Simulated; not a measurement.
# Re2F8O4I2, r2SCAN: a self-consistent calculation at fixed positions

Program: an electronic-structure code (development build), plane waves with its own PAW datasets. The cell is a known structure type with other elements put in, then strained and with its atoms displaced. It was generated, and needn't be a real material.

## Input

Lengths are in Å, energies in eV and positions fractional. Keys for the starting density, mixing and convergence are left out.

```yaml
crystal:
  lattice:
    - [5.286355, 0.114539, 0.01493]
    - [0.114539, 5.327024, 0.128121]
    - [0.028048, 0.240685, 9.630728]
  atoms:
    - { symbol: Re, position: [0.992449, 0.491497, 0.775554] }
    - { symbol: Re, position: [0.485458, 0.018839, 0.22511] }
    - { symbol: F, position: [0.230092, 0.278096, 0.264476] }
    - { symbol: F, position: [0.267606, 0.780878, 0.74111] }
    - { symbol: F, position: [0.765831, 0.711124, 0.260887] }
    - { symbol: F, position: [0.721004, 0.222499, 0.740884] }
    - { symbol: F, position: [0.178092, 0.315906, 0.586951] }
    - { symbol: F, position: [0.307474, 0.803686, 0.403671] }
    - { symbol: F, position: [0.802544, 0.687206, 0.599924] }
    - { symbol: F, position: [0.687458, 0.175416, 0.400621] }
    - { symbol: O, position: [0.191437, 0.299459, 0.905145] }
    - { symbol: O, position: [0.304363, 0.811809, 0.104943] }
    - { symbol: O, position: [0.79232, 0.698627, 0.902397] }
    - { symbol: O, position: [0.692958, 0.190549, 0.104168] }
    - { symbol: I, position: [0.993974, 0.490553, 0.400658] }
    - { symbol: I, position: [0.498117, 0.001743, 0.581177] }
kpoints:
  mp_grid: { grid: [4, 4, 2], shift: [0.5, 0.0, 0.5] }
magnetization:
  spin_polarized: false
scf:
  occupations: { method: fermi_dirac }
  lower_state_search: "off"
hamiltonian:
  pseudopotentials: { kind: paw }
  xc: r2scan
basis:
  ecutwfc: 500
```

## Result

- Free energy: -45549.8588 eV per cell, -2846.8662 eV per atom (its zero depends on the PAW datasets)
- Energy extrapolated to zero smearing: -45549.6216 eV per cell
- Valence electrons: 144
- k-points at the start of the run: 16
- Spin: not polarised

Electrons near each atom are the smooth valence density's integral over a sphere (radii in Å: Re 1.40, F 0.96, O 0.95, I 1.40). The spheres may overlap, only waves up to 11 Å⁻¹ are summed, and the values aren't ionic charges.

| Atom | Electrons |
|---|---|
| Re 1 | 13.48 |
| Re 2 | 13.81 |
| F 3 | 6.76 |
| F 4 | 6.66 |
| F 5 | 6.70 |
| F 6 | 6.66 |
| F 7 | 6.71 |
| F 8 | 6.70 |
| F 9 | 6.71 |
| F 10 | 6.71 |
| O 11 | 5.47 |
| O 12 | 5.43 |
| O 13 | 5.40 |
| O 14 | 5.51 |
| I 15 | 14.99 |
| I 16 | 14.90 |

Long-wave Fourier components of the smooth valence density, as its integral over the cell times exp(-iG·r), in electrons:

| h k l | d, Å | Re | Im |
|---|---|---|---|
| 0 0 1 | 9.622 | -27.6 | -2.26 |
| 0 1 0 | 5.319 | 0.28 | -2.60 |
| 1 0 0 | 5.283 | -0.63 | 0.20 |
| 0 0 2 | 4.811 | -19.5 | 1.92 |
| 0 1 1 | 4.754 | -1.77 | -12.3 |
| 1 0 1 | 4.639 | -1.36 | 13.7 |
| 1 0 -1 | 4.622 | 2.28 | -13.7 |
| 0 1 -1 | 4.561 | 1.19 | 12.8 |
| 1 1 0 | 3.831 | -49.5 | -2.68 |
| 1 -1 0 | 3.670 | -47.9 | -1.44 |
| 0 1 2 | 3.658 | 2.92 | -24.3 |
| 1 1 1 | 3.607 | 17.9 | 3.00 |
| 1 0 2 | 3.564 | -1.64 | 23.9 |
| 1 0 -2 | 3.550 | -1.04 | -24.9 |

This state isn't known to be the ground state.
